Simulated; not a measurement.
# CeRbTe2, r2SCAN +U: a self-consistent calculation at fixed positions

Program: an electronic-structure code (development build), plane waves with its own PAW datasets. The cell is strained, with displaced atoms. It was generated, and needn't be a real material.

## Input

Lengths are in Å, energies in eV and positions fractional. Keys for the starting density, mixing and convergence are left out.

```yaml
crystal:
  lattice:
    - [4.746136, -5.0e-05, -0.000511]
    - [-2.373111, 4.109518, -0.000299]
    - [-2.37401, 1.368693, 8.613207]
  atoms:
    - { symbol: Ce, position: [0.080939, 0.007102, 0.010698] }
    - { symbol: Rb, position: [0.559323, 0.556328, 0.525208] }
    - { symbol: Te, position: [0.206901, 0.683308, 0.776069] }
    - { symbol: Te, position: [0.791908, 0.305159, 0.230996] }
kpoints:
  mp_grid: { grid: [5, 5, 2], shift: [0.0, 0.0, 0.0] }
magnetization:
  spin_polarized: true
scf:
  occupations: { method: methfessel_paxton, width: 0.0316 }
hamiltonian:
  pseudopotentials: { kind: paw }
  xc: r2scan
  hubbard:
    projectors: all-electron-ortho-atomic
    sites: [{ species: Ce, l: f, u_eff: 3.02 }]
basis:
  ecutwfc: 500
```

## Result

- Free energy: -23863.3381 eV per cell, -5965.8345 eV per atom (its zero depends on the PAW datasets)
- Energy extrapolated to zero smearing: -23863.3381 eV per cell
- Valence electrons: 53
- k-points at the start of the run: 26
- Spin: collinear
- Total spin moment of the cell: about 1.0 μB

Electrons near each atom are the smooth valence density's integral over a sphere (radii in Å: Ce 1.40, Rb 1.40, Te 1.40). The spheres may overlap, only waves up to 11 Å⁻¹ are summed, and the values aren't ionic charges. The spin moments are the program's own, from other spheres that don't overlap.

| Atom | Electrons | Spin moment, μB |
|---|---|---|
| Ce 1 | 9.13 | 1.02 |
| Rb 2 | 7.48 | 0.00 |
| Te 3 | 14.21 | -0.02 |
| Te 4 | 14.18 | -0.02 |

Eigenvalues of the Hubbard occupation matrices (spin up; spin down):

- Ce 1 4f: 0.00 0.00 0.01 0.02 0.02 0.03 1.00; 0.00 0.00 0.00 0.01 0.01 0.01 0.01

Long-wave Fourier components of the smooth valence density, as its integral over the cell times exp(-iG·r), in electrons:

| h k l | d, Å | Re | Im |
|---|---|---|---|
| 0 0 1 | 8.613 | 6.69 | 0.47 |
| 0 0 2 | 4.307 | -10.8 | -1.74 |
| 1 -1 -1 | 4.059 | -0.07 | -3.36 |
| 1 0 0 | 4.059 | 6.78 | -1.20 |
| 0 1 0 | 4.059 | -7.50 | 1.35 |
| 1 0 -1 | 3.917 | -9.97 | -4.50 |
| 1 -1 0 | 3.917 | -11.7 | -2.27 |
| 0 1 1 | 3.916 | -11.2 | -3.74 |
| 1 -1 -2 | 3.468 | 30.9 | -0.12 |
| 0 1 -1 | 3.468 | 28.7 | 0.24 |
| 1 0 1 | 3.467 | 30.0 | -5.89 |
| 1 0 -2 | 3.217 | -10.3 | -2.14 |
| 1 -1 1 | 3.217 | -5.24 | -1.54 |
| 0 1 2 | 3.216 | 3.34 | 1.89 |

This state isn't known to be the ground state. An open f shell has many self-consistent states, and a run often ends in a higher one.
